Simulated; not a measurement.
# NiOsO4, a composed functional: a self-consistent calculation at fixed positions

Program: an electronic-structure code (development build), plane waves with its own PAW datasets. The cell is a known structure type with other elements put in, at an estimated volume. It was generated, and needn't be a real material.

## Input

Lengths are in Å, energies in eV and positions fractional. Keys for the starting density, mixing and convergence are left out.

```yaml
crystal:
  lattice:
    - [-2.32083978, 2.32083978, 3.15825703]
    - [2.32083978, -2.32083978, 3.15825703]
    - [2.32083978, 2.32083978, -3.15825703]
  atoms:
    - { symbol: Ni, position: [0.0, 0.0, 0.0], spin: 2.0 }
    - { symbol: Os, position: [0.25, 0.75, 0.5], spin: 2.0 }
    - { symbol: O, position: [0.368, 0.3899, 0.4979] }
    - { symbol: O, position: [0.6101, 0.108, 0.9781] }
    - { symbol: O, position: [0.892, 0.8701, 0.5021] }
    - { symbol: O, position: [0.1299, 0.632, 0.0219] }
kpoints:
  mp_grid: { grid: [5, 5, 6], shift: [0, 0, 0] }
magnetization:
  spin_polarized: true
scf:
  occupations: { method: fermi_dirac, width: 0.0176 }
hamiltonian:
  pseudopotentials: { kind: paw }
  xc: { exchange: pbe, correlation: pbe, exx: { coeff: 0.193 } }
basis:
  ecutwfc: 420
```

## Result

- Free energy: -19483.6735 eV per cell, -3247.2789 eV per atom (its zero depends on the PAW datasets)
- Energy extrapolated to zero smearing: -19483.6735 eV per cell
- Valence electrons: 58
- k-points at the start of the run: 76
- Spin: collinear
- Total spin moment of the cell: about 0.0 μB

Electrons near each atom are the smooth valence density's integral over a sphere (radii in Å: Ni 1.38, Os 1.40, O 0.95). The spheres may overlap, only waves up to 11 Å⁻¹ are summed, and the values aren't ionic charges. The spin moments are the program's own, from other spheres that don't overlap.

| Atom | Electrons | Spin moment, μB |
|---|---|---|
| Ni 1 | 18.80 | 1.30 |
| Os 2 | 16.78 | -0.56 |
| O 3 | 5.85 | -0.03 |
| O 4 | 5.85 | -0.11 |
| O 5 | 5.85 | -0.03 |
| O 6 | 5.85 | -0.11 |

Long-wave Fourier components of the smooth valence density, as its integral over the cell times exp(-iG·r), in electrons:

| h k l | d, Å | Re | Im |
|---|---|---|---|
| 0 1 0 | 3.740 | 14.7 | 11.5 |
| 0 1 -1 | 3.740 | 14.7 | -11.5 |
| 1 0 0 | 3.740 | 14.7 | -11.5 |
| 1 0 -1 | 3.740 | 14.7 | 11.5 |
| 0 0 1 | 3.282 | 4.45 | 0.00 |
| 1 -1 0 | 3.282 | 4.37 | 0.00 |
| 1 1 -1 | 3.158 | 3.35 | -0.02 |
| 1 -1 1 | 2.321 | 4.03 | 0.00 |
| 1 -1 -1 | 2.321 | 4.03 | 0.00 |
| 0 2 -1 | 2.276 | 17.9 | -14.1 |
| 1 1 0 | 2.276 | 17.9 | 14.1 |
| 1 1 -2 | 2.276 | 17.9 | 14.1 |
| 2 0 -1 | 2.276 | 17.9 | -14.1 |
| 0 1 1 | 1.972 | 11.7 | -4.29 |

This state isn't known to be the ground state.
